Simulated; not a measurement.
# HgAg2I4, r2SCAN: a self-consistent calculation at fixed positions

Program: an electronic-structure code (development build), plane waves with its own PAW datasets. The cell is strained, with displaced atoms. It was generated, and needn't be a real material.

## Input

Lengths are in Å, energies in eV and positions fractional. Keys for the starting density, mixing and convergence are left out.

```yaml
crystal:
  lattice:
    - [-0.116018, 6.139273, 0.08435]
    - [6.123056, -0.116018, -0.06244]
    - [3.065954, 2.927285, -6.170535]
  atoms:
    - { symbol: Hg, position: [0.991902, 0.999692, 0.005884] }
    - { symbol: Ag, position: [0.504873, 0.523377, 0.995501] }
    - { symbol: I, position: [0.345695, 0.382814, 0.769807] }
    - { symbol: I, position: [0.608639, 0.103074, 0.274359] }
    - { symbol: I, position: [0.902307, 0.871643, 0.723649] }
    - { symbol: I, position: [0.127346, 0.649071, 0.260053] }
    - { symbol: Ag, position: [0.758349, 0.254496, 0.491893] }
kpoints:
  mp_grid: { grid: [3, 4, 3], shift: [0.5, 0.5, 0.5] }
magnetization:
  spin_polarized: false
scf:
  occupations: { method: fermi_dirac }
  lower_state_search: "off"
hamiltonian:
  pseudopotentials: { kind: paw }
  xc: r2scan
basis:
  ecutwfc: 500
```

## Result

- Free energy: -59149.2004 eV per cell, -8449.8858 eV per atom (its zero depends on the PAW datasets)
- Energy extrapolated to zero smearing: -59149.2004 eV per cell
- Valence electrons: 126
- k-points at the start of the run: 18
- Spin: not polarised

Electrons near each atom are the smooth valence density's integral over a sphere (radii in Å: Hg 1.40, Ag 1.40, I 1.40). The spheres may overlap, only waves up to 11 Å⁻¹ are summed, and the values aren't ionic charges.

| Atom | Electrons |
|---|---|
| Hg 1 | 18.72 |
| Ag 2 | 18.12 |
| I 3 | 15.20 |
| I 4 | 15.18 |
| I 5 | 15.18 |
| I 6 | 15.19 |
| Ag 7 | 18.14 |

Long-wave Fourier components of the smooth valence density, as the integral over the cell of the density times exp(-iG·r), in electrons:

| h k l | d, Å | Re | Im |
|---|---|---|---|
| 0 0 1 | 6.179 | 13.8 | -1.15 |
| 1 0 0 | 5.554 | 3.78 | 13.2 |
| 0 1 1 | 5.527 | -1.67 | 12.1 |
| 0 1 0 | 5.441 | 2.37 | -10.5 |
| 1 0 1 | 5.437 | 0.82 | -15.3 |
| 1 -1 0 | 4.416 | 15.1 | 2.15 |
| 1 1 1 | 4.253 | 14.8 | -3.69 |
| 1 -1 -1 | 3.651 | 46.4 | -43.7 |
| 1 -1 1 | 3.537 | 42.3 | 48.1 |
| 1 1 0 | 3.512 | 41.0 | 42.1 |
| 1 1 2 | 3.495 | 38.5 | -46.4 |
| 1 0 -1 | 3.463 | -4.77 | -18.1 |
| 0 1 2 | 3.448 | 5.17 | -19.1 |
| 0 1 -1 | 3.387 | -3.81 | 17.5 |

This state isn't known to be the ground state.
